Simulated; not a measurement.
# Eu3Sn7, a composed functional: a self-consistent calculation at fixed positions

Program: an electronic-structure code (development build), plane waves with its own PAW datasets. The cell is a known structure type with other elements put in, then strained and with its atoms displaced. It was generated, and needn't be a real material.

## Input

Lengths are in Å, energies in eV and positions fractional. Keys for the starting density, mixing and convergence are left out.

```yaml
crystal:
  lattice:
    - [4.565418, 0.001953, -0.006197]
    - [2.277141, -12.991379, -0.018381]
    - [0.006317, -0.005463, -4.638538]
  atoms:
    - { symbol: Eu, position: [0.006516, 0.96986, 0.023447] }
    - { symbol: Eu, position: [0.159671, 0.656618, 0.978172] }
    - { symbol: Eu, position: [0.744806, 0.388156, 0.080271] }
    - { symbol: Sn, position: [0.563201, 0.974838, 0.438902] }
    - { symbol: Sn, position: [0.341903, 0.189999, 0.048185] }
    - { symbol: Sn, position: [0.558866, 0.7947, 0.042919] }
    - { symbol: Sn, position: [0.188094, 0.784921, 0.435437] }
    - { symbol: Sn, position: [0.986135, 0.181885, 0.469848] }
    - { symbol: Sn, position: [0.189082, 0.427678, 0.528569] }
    - { symbol: Sn, position: [0.759112, 0.566981, 0.543435] }
kpoints:
  mp_grid: { grid: [4, 2, 4], shift: [0.5, 0.5, 0.0] }
magnetization:
  spin_polarized: false
scf:
  occupations: { method: fermi_dirac }
  lower_state_search: "off"
hamiltonian:
  pseudopotentials: { kind: paw }
  xc: { exchange: rpw86, correlation: lda }
basis:
  ecutwfc: 420
```

## Result

- Free energy: -69598.0719 eV per cell, -6959.8072 eV per atom (its zero depends on the PAW datasets)
- Energy extrapolated to zero smearing: -69597.5820 eV per cell
- Valence electrons: 149
- k-points at the start of the run: 16
- Spin: not polarised

Electrons near each atom are the smooth valence density's integral over a sphere (radii in Å: Eu 1.40, Sn 1.40). The spheres may overlap, only waves up to 11 Å⁻¹ are summed, and the values aren't ionic charges.

| Atom | Electrons |
|---|---|
| Eu 1 | 14.90 |
| Eu 2 | 14.99 |
| Eu 3 | 14.81 |
| Sn 4 | 12.37 |
| Sn 5 | 12.37 |
| Sn 6 | 12.60 |
| Sn 7 | 12.59 |
| Sn 8 | 12.36 |
| Sn 9 | 12.51 |
| Sn 10 | 12.51 |

Long-wave Fourier components of the smooth valence density, as its integral over the cell times exp(-iG·r), in electrons:

| h k l | d, Å | Re | Im |
|---|---|---|---|
| 0 1 0 | 12.992 | 0.66 | 9.17 |
| 0 2 0 | 6.496 | -0.74 | 4.77 |
| 0 0 1 | 4.638 | 5.81 | -18.0 |
| 1 0 0 | 4.497 | 12.8 | -7.73 |
| 1 1 0 | 4.496 | 1.80 | -9.52 |
| 0 1 1 | 4.372 | 3.40 | -5.09 |
| 0 1 -1 | 4.365 | 8.75 | 14.9 |
| 0 3 0 | 4.331 | -0.65 | -5.01 |
| 1 -1 0 | 4.040 | -10.2 | -0.44 |
| 1 2 0 | 4.037 | -5.89 | 11.7 |
| 0 2 1 | 3.779 | -4.35 | 7.52 |
| 0 2 -1 | 3.771 | -22.3 | -2.85 |
| 1 -2 0 | 3.431 | 13.0 | 27.6 |
| 1 3 0 | 3.428 | -2.84 | 10.9 |

This state isn't known to be the ground state.
